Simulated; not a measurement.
# Ta2I4O2, r2SCAN: a self-consistent calculation at fixed positions

Program: an electronic-structure code (development build), plane waves with its own PAW datasets. The cell matches entry 2004011 of the Crystallography Open Database, at 1.003 times its volume per atom.

## Input

Lengths are in Å, energies in eV and positions fractional. Keys for the starting density, mixing and convergence are left out.

```yaml
crystal:
  lattice:
    - [0.0, 3.866708, 0.0]
    - [7.660243, -1.933354, 0.0]
    - [1.977369, 0.0, -7.208256]
  atoms:
    - { symbol: Ta, position: [0.00031, 0.00062, 0.7074] }
    - { symbol: Ta, position: [0.99969, 0.99938, 0.2926] }
    - { symbol: I, position: [0.12782, 0.25564, 0.9322] }
    - { symbol: I, position: [0.87218, 0.74436, 0.0678] }
    - { symbol: I, position: [0.15473, 0.30946, 0.4143] }
    - { symbol: I, position: [0.84527, 0.69054, 0.5857] }
    - { symbol: O, position: [0.4977, 0.9954, 0.707] }
    - { symbol: O, position: [0.5023, 0.0046, 0.293] }
kpoints:
  mp_grid: { grid: [5, 3, 3], shift: [0.0, 0.5, 0.0] }
magnetization:
  spin_polarized: false
scf:
  occupations: { method: fermi_dirac }
  lower_state_search: "off"
hamiltonian:
  pseudopotentials: { kind: paw }
  xc: r2scan
basis:
  ecutwfc: 500
```

## Result

- Free energy: -51144.3754 eV per cell, -6393.0469 eV per atom (its zero depends on the PAW datasets)
- Energy extrapolated to zero smearing: -51144.3748 eV per cell
- Valence electrons: 106
- k-points at the start of the run: 23
- Spin: not polarised

Electrons near each atom are the smooth valence density's integral over a sphere (radii in Å: Ta 1.40, I 1.40, O 0.95). The spheres may overlap, only waves up to 11 Å⁻¹ are summed, and the values aren't ionic charges.

| Atom | Electrons |
|---|---|
| Ta 1 | 11.41 |
| Ta 2 | 11.41 |
| I 3 | 15.15 |
| I 4 | 15.15 |
| I 5 | 15.18 |
| I 6 | 15.18 |
| O 7 | 5.81 |
| O 8 | 5.81 |

Long-wave Fourier components of the smooth valence density, as the integral over the cell of the density times exp(-iG·r), in electrons:

| h k l | d, Å | Re | Im |
|---|---|---|---|
| 0 1 0 | 7.387 | 21.8 | 0.00 |
| 0 0 1 | 7.208 | -7.36 | 0.00 |
| 0 1 1 | 6.016 | -2.52 | 0.00 |
| 0 1 -1 | 4.588 | 1.55 | 0.00 |
| 1 0 0 | 3.741 | 35.9 | 0.00 |
| 1 -1 0 | 3.741 | 35.9 | 0.00 |
| 0 2 1 | 3.709 | -6.41 | 0.00 |
| 0 2 0 | 3.694 | -15.2 | 0.00 |
| 0 1 2 | 3.641 | 10.6 | 0.00 |
| 0 0 2 | 3.604 | 4.78 | 0.00 |
| 1 0 1 | 3.415 | -0.74 | 0.00 |
| 1 -1 -1 | 3.415 | -0.74 | 0.00 |
| 1 0 -1 | 3.233 | 4.41 | 0.00 |
| 1 -1 1 | 3.233 | 4.41 | 0.00 |

This state isn't known to be the ground state.
